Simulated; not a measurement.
# N2SbTh2, a composed functional: a self-consistent calculation at fixed positions

Program: an electronic-structure code (development build), plane waves with its own PAW datasets. The cell is disordered. It was generated, and needn't be a real material.

## Input

Lengths are in Å, energies in eV and positions fractional. Keys for the starting density, mixing and convergence are left out.

```yaml
crystal:
  lattice:
    - [4.808102, -0.206957, 0.499044]
    - [0.236388, 4.864609, -0.105942]
    - [-0.50721, -1.380565, 4.795239]
  atoms:
    - { symbol: "N", position: [0.114191, 0.645899, 0.928855] }
    - { symbol: "N", position: [0.962904, 0.469037, 0.381704] }
    - { symbol: Sb, position: [0.977824, 0.099683, 0.985473] }
    - { symbol: Th, position: [0.617775, 0.523515, 0.806947] }
    - { symbol: Th, position: [0.294816, 0.912907, 0.428293] }
kpoints:
  mp_grid: { grid: [4, 4, 4], shift: [0.5, 0.0, 0.0] }
magnetization:
  spin_polarized: false
scf:
  occupations: { method: fermi_dirac }
  lower_state_search: "off"
hamiltonian:
  pseudopotentials: { kind: paw }
  xc: { exchange: r2scan, correlation: pbe }
basis:
  ecutwfc: 500
```

## Result

- Free energy: -33751.9957 eV per cell, -6750.3991 eV per atom (its zero depends on the PAW datasets)
- Energy extrapolated to zero smearing: -33751.9248 eV per cell
- Valence electrons: 49
- k-points at the start of the run: 32
- Spin: not polarised

Electrons near each atom are the smooth valence density's integral over a sphere (radii in Å: N 1.02, Sb 1.40, Th 1.40). The spheres may overlap, only waves up to 11 Å⁻¹ are summed, and the values aren't ionic charges.

| Atom | Electrons |
|---|---|
| N 1 | 4.78 |
| N 2 | 4.60 |
| Sb 3 | 13.27 |
| Th 4 | 8.58 |
| Th 5 | 8.54 |

Long-wave Fourier components of the smooth valence density, as its integral over the cell times exp(-iG·r), in electrons:

| h k l | d, Å | Re | Im |
|---|---|---|---|
| 1 0 0 | 4.838 | 12.0 | -2.32 |
| 0 0 1 | 4.784 | 8.54 | 3.71 |
| 0 1 0 | 4.646 | 1.56 | 0.53 |
| 0 1 -1 | 3.985 | 3.63 | 0.06 |
| 1 0 1 | 3.421 | 5.88 | 0.60 |
| 1 0 -1 | 3.382 | 12.7 | 6.66 |
| 1 1 0 | 3.362 | 9.50 | -10.4 |
| 1 -1 0 | 3.340 | -0.08 | 0.12 |
| 1 -1 1 | 3.082 | 10.2 | 13.2 |
| 1 1 -1 | 3.070 | 11.2 | -2.45 |
| 0 1 1 | 2.923 | 2.99 | -6.30 |
| 1 1 1 | 2.514 | 7.73 | 5.16 |
| 1 -1 -1 | 2.489 | 7.04 | 1.94 |
| 0 1 -2 | 2.447 | 8.90 | 0.64 |

This state isn't known to be the ground state.
